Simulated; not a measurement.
# Ni4CeCd, PBE0: a self-consistent calculation at fixed positions

Program: an electronic-structure code (development build), plane waves with its own PAW datasets. The cell is strained, with displaced atoms. It was generated, and needn't be a real material.

## Input

Lengths are in Å, energies in eV and positions fractional. Keys for the starting density, mixing and convergence are left out.

```yaml
crystal:
  lattice:
    - [0.038664, 3.500269, 3.641118]
    - [3.501079, -0.02259, 3.702372]
    - [3.398902, 3.459346, 0.079587]
  atoms:
    - { symbol: Ni, position: [0.62331, 0.592269, 0.589374] }
    - { symbol: Ni, position: [0.087783, 0.660773, 0.610107] }
    - { symbol: Ni, position: [0.606431, 0.613822, 0.123195] }
    - { symbol: Ni, position: [0.649318, 0.08383, 0.628331] }
    - { symbol: Ce, position: [0.295065, 0.237675, 0.230532] }
    - { symbol: Cd, position: [0.994684, 0.038578, 0.990012] }
kpoints:
  mp_grid: { grid: [3, 3, 3], shift: [0, 0, 0] }
magnetization:
  spin_polarized: false
scf:
  occupations: { method: fermi_dirac, width: 0.0173 }
hamiltonian:
  pseudopotentials: { kind: paw }
  xc: pbe0
basis:
  ecutwfc: 420
```

## Result

The hybrid ran on the mesh above. Its free energy and density were then corrected to a 5×4×5 mesh, by adding the change that a PBE run showed between the two meshes.

- Free energy: -38186.5944 eV per cell, -6364.4324 eV per atom (its zero depends on the PAW datasets)
- Valence electrons: 104
- k-points at the start of the run: 14
- Spin: not polarised

Electrons near each atom are the smooth valence density's integral over a sphere (radii in Å: Ni 1.38, Ce 1.40, Cd 1.40). The spheres may overlap, only waves up to 11 Å⁻¹ are summed, and the values aren't ionic charges.

| Atom | Electrons |
|---|---|
| Ni 1 | 17.91 |
| Ni 2 | 17.96 |
| Ni 3 | 17.96 |
| Ni 4 | 18.03 |
| Ce 5 | 9.38 |
| Cd 6 | 18.94 |

Long-wave Fourier components of the smooth valence density, as its integral over the cell times exp(-iG·r), in electrons:

| h k l | d, Å | Re | Im |
|---|---|---|---|
| 0 1 0 | 4.131 | -3.44 | 13.2 |
| 1 1 1 | 4.093 | -6.68 | -17.6 |
| 1 0 0 | 4.037 | -5.13 | 18.7 |
| 0 0 1 | 3.972 | -7.89 | 12.6 |
| 1 1 0 | 3.630 | 13.2 | -1.36 |
| 1 0 1 | 3.491 | 3.43 | 2.07 |
| 0 1 1 | 3.428 | 8.57 | -2.72 |
| 1 2 1 | 2.544 | 16.8 | -14.5 |
| 2 1 1 | 2.523 | 15.8 | -8.93 |
| 0 1 -1 | 2.509 | 14.0 | -11.9 |
| 1 -1 0 | 2.469 | 15.8 | -0.22 |
| 1 0 -1 | 2.444 | 13.8 | -8.60 |
| 1 1 2 | 2.424 | 16.6 | -7.70 |
| 1 2 0 | 2.195 | 14.3 | 22.1 |

This state isn't known to be the ground state.
